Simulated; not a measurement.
# Sc2La4O6, a composed functional: a self-consistent calculation at fixed positions

Program: an electronic-structure code (development build), plane waves with its own PAW datasets. The cell is a known structure type with other elements put in, at an estimated volume. It was generated, and needn't be a real material.

## Input

Lengths are in Å, energies in eV and positions fractional. Keys for the starting density, mixing and convergence are left out.

```yaml
crystal:
  lattice:
    - [2.981717, 5.152929, 0.0]
    - [2.981717, -5.152929, 0.0]
    - [2.024137, 0.0, -5.72869]
  atoms:
    - { symbol: Sc, position: [0.16708, 0.83292, 0.0] }
    - { symbol: Sc, position: [0.83292, 0.16708, 0.0] }
    - { symbol: La, position: [0.5, 0.5, 0.0] }
    - { symbol: La, position: [0.0, 0.0, 0.5] }
    - { symbol: La, position: [0.6606, 0.3394, 0.5] }
    - { symbol: La, position: [0.3394, 0.6606, 0.5] }
    - { symbol: O, position: [0.2189, 0.2189, 0.7727] }
    - { symbol: O, position: [0.7811, 0.7811, 0.2273] }
    - { symbol: O, position: [0.57519, 0.93281, 0.7767] }
    - { symbol: O, position: [0.06719, 0.42481, 0.2233] }
    - { symbol: O, position: [0.42481, 0.06719, 0.2233] }
    - { symbol: O, position: [0.93281, 0.57519, 0.7767] }
kpoints:
  mp_grid: { grid: [4, 4, 3], shift: [0.0, 0.0, 0.0] }
magnetization:
  spin_polarized: false
scf:
  occupations: { method: gaussian, width: 0.0653 }
  lower_state_search: "off"
hamiltonian:
  pseudopotentials: { kind: paw }
  xc: { exchange: { b88: 0.14, rpw86: 0.86 }, correlation: pbe }
basis:
  ecutwfc: 420
```

## Result

- Free energy: -32970.3300 eV per cell, -2747.5275 eV per atom (its zero depends on the PAW datasets)
- Energy extrapolated to zero smearing: -32970.3233 eV per cell
- Valence electrons: 102
- k-points at the start of the run: 17
- Spin: not polarised

Electrons near each atom are the smooth valence density's integral over a sphere (radii in Å: Sc 1.40, La 1.40, O 0.95). The spheres may overlap, only waves up to 11 Å⁻¹ are summed, and the values aren't ionic charges.

| Atom | Electrons |
|---|---|
| Sc 1 | 9.68 |
| Sc 2 | 9.68 |
| La 3 | 8.48 |
| La 4 | 8.48 |
| La 5 | 8.47 |
| La 6 | 8.47 |
| O 7 | 5.71 |
| O 8 | 5.71 |
| O 9 | 5.69 |
| O 10 | 5.69 |
| O 11 | 5.69 |
| O 12 | 5.69 |

Long-wave Fourier components of the smooth valence density, as its integral over the cell times exp(-iG·r), in electrons:

| h k l | d, Å | Re | Im |
|---|---|---|---|
| 0 0 1 | 5.729 | 7.32 | 0.00 |
| 1 -1 0 | 5.153 | -2.99 | 0.00 |
| 0 1 0 | 4.936 | 3.10 | 0.00 |
| 1 0 0 | 4.936 | 3.10 | 0.00 |
| 0 1 1 | 4.435 | 3.48 | 0.00 |
| 1 0 1 | 4.435 | 3.48 | 0.00 |
| 1 -1 1 | 3.831 | -3.36 | 0.00 |
| 1 -1 -1 | 3.831 | -3.36 | 0.00 |
| 0 1 -1 | 3.293 | 1.60 | 0.00 |
| 1 0 -1 | 3.293 | 1.60 | 0.00 |
| 1 1 1 | 2.941 | 3.09 | 0.00 |
| 1 -2 0 | 2.932 | -3.54 | 0.00 |
| 2 -1 0 | 2.932 | -3.54 | 0.00 |
| 0 1 2 | 2.868 | 0.22 | 0.00 |

This state isn't known to be the ground state.
